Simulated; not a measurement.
# In3Tb3Au3, PBE +U: a self-consistent calculation at fixed positions

Program: an electronic-structure code (development build), plane waves with its own PAW datasets. The cell matches entry 1510197 of the Crystallography Open Database, at 0.994 times its volume per atom.

## Input

Lengths are in Å, energies in eV and positions fractional. Keys for the starting density, mixing and convergence are left out.

```yaml
crystal:
  lattice:
    - [7.67468438, 0.0, 0.0]
    - [-3.83734219, 6.64647026, 0.0]
    - [0.0, 0.0, 3.94261838]
  atoms:
    - { symbol: In, position: [0.245, 0.0, 0.0] }
    - { symbol: In, position: [0.755, 0.755, 0.0] }
    - { symbol: In, position: [0.0, 0.245, 0.0] }
    - { symbol: Tb, position: [0.585, 0.0, 0.5], spin: 6.0 }
    - { symbol: Tb, position: [0.415, 0.415, 0.5], spin: -6.0 }
    - { symbol: Tb, position: [0.0, 0.585, 0.5], spin: 6.0 }
    - { symbol: Au, position: [0.0, 0.0, 0.5] }
    - { symbol: Au, position: [0.3333, 0.6667, 0.0] }
    - { symbol: Au, position: [0.6667, 0.3333, 0.0] }
kpoints:
  mp_grid: { grid: [3, 3, 5], shift: [0.0, 0.0, 0.0] }
magnetization:
  spin_polarized: true
scf:
  occupations: { method: fermi_dirac }
hamiltonian:
  pseudopotentials: { kind: paw }
  xc: pbe
  hubbard:
    projectors: all-electron-ortho-atomic
    sites: [{ species: Tb, l: f, u_eff: 5.58 }]
basis:
  ecutwfc: 420
```

## Result

- Free energy: -86078.0754 eV per cell, -9564.2306 eV per atom (its zero depends on the PAW datasets)
- Energy extrapolated to zero smearing: -86078.0341 eV per cell
- Valence electrons: 153
- k-points at the start of the run: 23 (the crystal's symmetry wasn't imposed)
- Spin: collinear
- Total spin moment of the cell: about 6.1 μB

Electrons near each atom are the smooth valence density's integral over a sphere (radii in Å: In 1.40, Tb 1.40, Au 1.40). The spheres may overlap, only waves up to 11 Å⁻¹ are summed, and the values aren't ionic charges. The spin moments are the program's own, from other spheres that don't overlap.

| Atom | Electrons | Spin moment, μB |
|---|---|---|
| In 1 | 11.61 | 0.00 |
| In 2 | 11.61 | -0.01 |
| In 3 | 11.61 | 0.00 |
| Tb 4 | 16.67 | 6.07 |
| Tb 5 | 16.68 | -6.09 |
| Tb 6 | 16.67 | 6.07 |
| Au 7 | 18.10 | -0.01 |
| Au 8 | 17.96 | -0.01 |
| Au 9 | 17.96 | -0.01 |

Long-wave Fourier components of the smooth valence density, as its integral over the cell times exp(-iG·r), in electrons:

| h k l | d, Å | Re | Im |
|---|---|---|---|
| 1 0 0 | 6.646 | 0.05 | 0.00 |
| 1 -1 0 | 6.646 | 0.03 | 0.00 |
| 0 1 0 | 6.646 | 0.05 | 0.00 |
| 0 0 1 | 3.943 | 0.86 | 0.00 |
| 2 -1 0 | 3.837 | 16.8 | -7.95 |
| 1 1 0 | 3.837 | 16.8 | 7.95 |
| 1 -2 0 | 3.837 | 16.8 | 7.95 |
| 1 0 1 | 3.391 | -7.95 | 0.00 |
| 1 0 -1 | 3.391 | -7.95 | 0.00 |
| 1 -1 1 | 3.391 | -7.96 | 0.00 |
| 1 -1 -1 | 3.391 | -7.96 | 0.00 |
| 0 1 1 | 3.391 | -7.95 | 0.00 |
| 0 1 -1 | 3.391 | -7.95 | 0.00 |
| 2 0 0 | 3.323 | 15.9 | 0.00 |

This state isn't known to be the ground state. An open f shell has many self-consistent states, and a run often ends in a higher one.
